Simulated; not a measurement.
# Cr8S8Zn4, PBE: a self-consistent calculation at fixed positions

Program: an electronic-structure code (development build), plane waves with its own PAW datasets. The cell is a slab in vacuum. It was generated, and needn't be a real material.

## Input

Lengths are in Å, energies in eV and positions fractional. Keys for the starting density, mixing and convergence are left out.

```yaml
crystal:
  lattice:
    - [7.051007, 0.0, 0.0]
    - [2.252076, -5.144782, 0.0]
    - [0.0, 0.0, 21.703045]
  atoms:
    - { symbol: Cr, position: [0.543314, 0.722076, 0.096086] }
    - { symbol: Cr, position: [0.172379, 0.919474, 0.338111] }
    - { symbol: Cr, position: [0.225352, 0.384064, 0.019325] }
    - { symbol: Cr, position: [0.81454, 0.561295, 0.265702] }
    - { symbol: Cr, position: [0.40161, 0.308576, 0.192603] }
    - { symbol: Cr, position: [0.966886, 0.551168, 0.432304] }
    - { symbol: Cr, position: [0.001149, 0.012735, 0.1604] }
    - { symbol: Cr, position: [0.581698, 0.214245, 0.402251] }
    - { symbol: S, position: [0.164215, 0.907472, 0.04045] }
    - { symbol: S, position: [0.756657, 0.11669, 0.272677] }
    - { symbol: S, position: [0.637644, 0.224061, 0.078087] }
    - { symbol: S, position: [0.210905, 0.41093, 0.322318] }
    - { symbol: S, position: [0.989382, 0.486492, 0.13654] }
    - { symbol: S, position: [0.592356, 0.688929, 0.373985] }
    - { symbol: S, position: [0.399198, 0.811648, 0.21446] }
    - { symbol: S, position: [0.989322, 0.006294, 0.457128] }
    - { symbol: Zn, position: [0.890519, 0.826681, 0.061131] }
    - { symbol: Zn, position: [0.479193, 0.01131, 0.29914] }
    - { symbol: Zn, position: [0.896172, 0.289079, 0.048496] }
    - { symbol: Zn, position: [0.495708, 0.483634, 0.306412] }
kpoints:
  mp_grid: { grid: [3, 4, 1], shift: [0.0, 0.5, 0.0] }
magnetization:
  spin_polarized: false
scf:
  occupations: { method: fermi_dirac }
  lower_state_search: "off"
hamiltonian:
  pseudopotentials: { kind: paw }
  xc: pbe
basis:
  ecutwfc: 420
```

## Result

- Free energy: -47488.7157 eV per cell, -2374.4358 eV per atom (its zero depends on the PAW datasets)
- Energy extrapolated to zero smearing: -47487.6063 eV per cell
- Valence electrons: 208
- k-points at the start of the run: 6
- Spin: not polarised

Electrons near each atom are the smooth valence density's integral over a sphere (radii in Å: Cr 1.40, S 1.32, Zn 1.40). The spheres may overlap, only waves up to 11 Å⁻¹ are summed, and the values aren't ionic charges.

| Atom | Electrons |
|---|---|
| Cr 1 | 12.78 |
| Cr 2 | 12.83 |
| Cr 3 | 12.75 |
| Cr 4 | 12.83 |
| Cr 5 | 12.74 |
| Cr 6 | 12.63 |
| Cr 7 | 12.80 |
| Cr 8 | 12.80 |
| S 9 | 5.39 |
| S 10 | 5.32 |
| S 11 | 5.45 |
| S 12 | 5.33 |
| S 13 | 5.24 |
| S 14 | 5.40 |
| S 15 | 5.25 |
| S 16 | 5.05 |
| Zn 17 | 11.68 |
| Zn 18 | 11.83 |
| Zn 19 | 11.80 |
| Zn 20 | 12.08 |

Long-wave Fourier components of the smooth valence density, as its integral over the cell times exp(-iG·r), in electrons:

| h k l | d, Å | Re | Im |
|---|---|---|---|
| 0 0 1 | 21.703 | 22.3 | -135 |
| 0 0 2 | 10.851 | -6.22 | -0.77 |
| 0 0 3 | 7.234 | 35.1 | -42.1 |
| 1 0 0 | 6.459 | 2.40 | 4.78 |
| 1 0 1 | 6.191 | 15.6 | 9.39 |
| 1 0 -1 | 6.191 | 8.03 | -16.5 |
| 1 0 2 | 5.550 | 37.0 | -11.3 |
| 1 0 -2 | 5.550 | 28.5 | 17.8 |
| 0 0 4 | 5.426 | -3.03 | -34.2 |
| 1 1 0 | 5.156 | 0.94 | 3.73 |
| 0 1 0 | 5.145 | -6.09 | -7.97 |
| 1 1 1 | 5.016 | -0.65 | -7.90 |
| 1 1 -1 | 5.016 | 2.90 | -0.47 |
| 0 1 1 | 5.006 | -2.43 | -1.78 |

This state isn't known to be the ground state.
